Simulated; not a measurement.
# Au4Ge2Cd4, PBE: a self-consistent calculation at fixed positions

Program: an electronic-structure code (development build), plane waves with its own PAW datasets. The cell is a known structure type with other elements put in, at an estimated volume. It was generated, and needn't be a real material.

## Input

Lengths are in Å, energies in eV and positions fractional. Keys for the starting density, mixing and convergence are left out.

```yaml
crystal:
  lattice:
    - [-5.108506, 0.0, 2.837477]
    - [0.0, 0.0, 5.674953]
    - [0.0, 7.816618, 2.837477]
  atoms:
    - { symbol: Au, position: [0.82116, 0.56043, 0.25272] }
    - { symbol: Au, position: [0.17884, 0.63431, 0.74728] }
    - { symbol: Au, position: [0.67884, 0.63159, 0.75272] }
    - { symbol: Au, position: [0.32116, 0.06315, 0.24728] }
    - { symbol: Ge, position: [0.0, 0.3574, 0.0] }
    - { symbol: Ge, position: [0.5, 0.6074, 0.5] }
    - { symbol: Cd, position: [0.83136, 0.97979, 0.40606] }
    - { symbol: Cd, position: [0.16864, 0.21721, 0.59394] }
    - { symbol: Cd, position: [0.66864, 0.06115, 0.90606] }
    - { symbol: Cd, position: [0.33136, 0.63585, 0.09394] }
kpoints:
  mp_grid: { grid: [4, 4, 3], shift: [0.5, 0.0, 0.0] }
magnetization:
  spin_polarized: false
scf:
  occupations: { method: fermi_dirac, width: 0.0367 }
  lower_state_search: "off"
hamiltonian:
  pseudopotentials: { kind: paw }
  xc: pbe
basis:
  ecutwfc: 420
```

## Result

- Free energy: -94204.7457 eV per cell, -9420.4746 eV per atom (its zero depends on the PAW datasets)
- Energy extrapolated to zero smearing: -94204.7365 eV per cell
- Valence electrons: 184
- k-points at the start of the run: 16
- Spin: not polarised

Electrons near each atom are the smooth valence density's integral over a sphere (radii in Å: Au 1.40, Ge 1.40, Cd 1.40). The spheres may overlap, only waves up to 11 Å⁻¹ are summed, and the values aren't ionic charges.

| Atom | Electrons |
|---|---|
| Au 1 | 17.89 |
| Au 2 | 17.89 |
| Au 3 | 17.89 |
| Au 4 | 17.89 |
| Ge 5 | 12.97 |
| Ge 6 | 12.97 |
| Cd 7 | 18.55 |
| Cd 8 | 18.54 |
| Cd 9 | 18.55 |
| Cd 10 | 18.54 |

Long-wave Fourier components of the smooth valence density, as its integral over the cell times exp(-iG·r), in electrons:

| h k l | d, Å | Re | Im |
|---|---|---|---|
| 0 1 0 | 4.729 | -12.8 | 12.9 |
| 0 1 1 | 4.729 | -12.9 | -12.8 |
| 1 1 0 | 4.729 | -12.9 | -12.8 |
| 1 1 1 | 4.729 | -12.8 | 12.9 |
| 1 0 1 | 4.276 | -3.99 | 0.00 |
| 1 0 -1 | 4.276 | -3.99 | 0.00 |
| 0 0 2 | 3.908 | -10.9 | 0.00 |
| 0 1 2 | 3.593 | 11.6 | 7.86 |
| 0 1 -1 | 3.593 | -7.86 | 11.6 |
| 1 1 2 | 3.593 | -7.86 | 11.6 |
| 1 1 -1 | 3.593 | 11.6 | 7.86 |
| 1 0 2 | 3.104 | -45.8 | 0.00 |
| 1 0 -2 | 3.104 | 45.8 | 0.00 |
| 2 1 0 | 2.870 | -25.3 | -5.73 |

This state isn't known to be the ground state.
